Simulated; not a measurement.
# H2Ni2Ag2, PBE: a self-consistent calculation at fixed positions

Program: an electronic-structure code (development build), plane waves with its own PAW datasets. The cell is a known structure type with other elements put in, then strained and with its atoms displaced. It was generated, and needn't be a real material.

## Input

Lengths are in Å, energies in eV and positions fractional. Keys for the starting density, mixing and convergence are left out.

```yaml
crystal:
  lattice:
    - [3.402563, -0.020772, 0.004933]
    - [1.733093, -5.197052, 0.036682]
    - [-0.005953, 0.026959, -4.19343]
  atoms:
    - { symbol: H, position: [0.258078, 0.556306, 0.78333] }
    - { symbol: H, position: [0.782556, 0.402929, 0.245458] }
    - { symbol: Ni, position: [0.617499, 0.840819, 0.765468] }
    - { symbol: Ni, position: [0.445254, 0.14127, 0.26116] }
    - { symbol: Ag, position: [0.845733, 0.284705, 0.766404] }
    - { symbol: Ag, position: [0.120394, 0.715938, 0.21625] }
kpoints:
  mp_grid: { grid: [6, 4, 4], shift: [0.0, 0.0, 0.0] }
magnetization:
  spin_polarized: false
scf:
  occupations: { method: fermi_dirac }
  lower_state_search: "off"
hamiltonian:
  pseudopotentials: { kind: paw }
  xc: pbe
basis:
  ecutwfc: 420
```

## Result

- Free energy: -26889.1973 eV per cell, -4481.5329 eV per atom (its zero depends on the PAW datasets)
- Energy extrapolated to zero smearing: -26889.1115 eV per cell
- Valence electrons: 76
- k-points at the start of the run: 52
- Spin: not polarised

Electrons near each atom are the smooth valence density's integral over a sphere (radii in Å: H 0.66, Ni 1.38, Ag 1.40). The spheres may overlap, only waves up to 11 Å⁻¹ are summed, and the values aren't ionic charges.

| Atom | Electrons |
|---|---|
| H 1 | 0.55 |
| H 2 | 0.54 |
| Ni 3 | 17.35 |
| Ni 4 | 17.32 |
| Ag 5 | 18.01 |
| Ag 6 | 18.04 |

Long-wave Fourier components of the smooth valence density, as its integral over the cell times exp(-iG·r), in electrons:

| h k l | d, Å | Re | Im |
|---|---|---|---|
| 0 1 0 | 5.186 | 10.6 | 0.90 |
| 0 0 1 | 4.193 | 5.38 | 0.21 |
| 0 1 -1 | 3.282 | -3.33 | 4.86 |
| 1 1 0 | 3.245 | -9.19 | 5.34 |
| 0 1 1 | 3.240 | 1.41 | 1.90 |
| 1 0 0 | 3.221 | -6.39 | 6.57 |
| 0 2 0 | 2.593 | -27.4 | -0.62 |
| 1 1 -1 | 2.574 | -24.5 | -0.09 |
| 1 1 1 | 2.558 | 27.5 | 1.07 |
| 1 0 1 | 2.556 | -25.7 | 1.11 |
| 1 0 -1 | 2.553 | 30.2 | -0.40 |
| 1 2 0 | 2.440 | -25.3 | -1.61 |
| 1 -1 0 | 2.410 | -20.8 | -1.34 |
| 0 2 -1 | 2.218 | 25.6 | 3.65 |

This state isn't known to be the ground state.
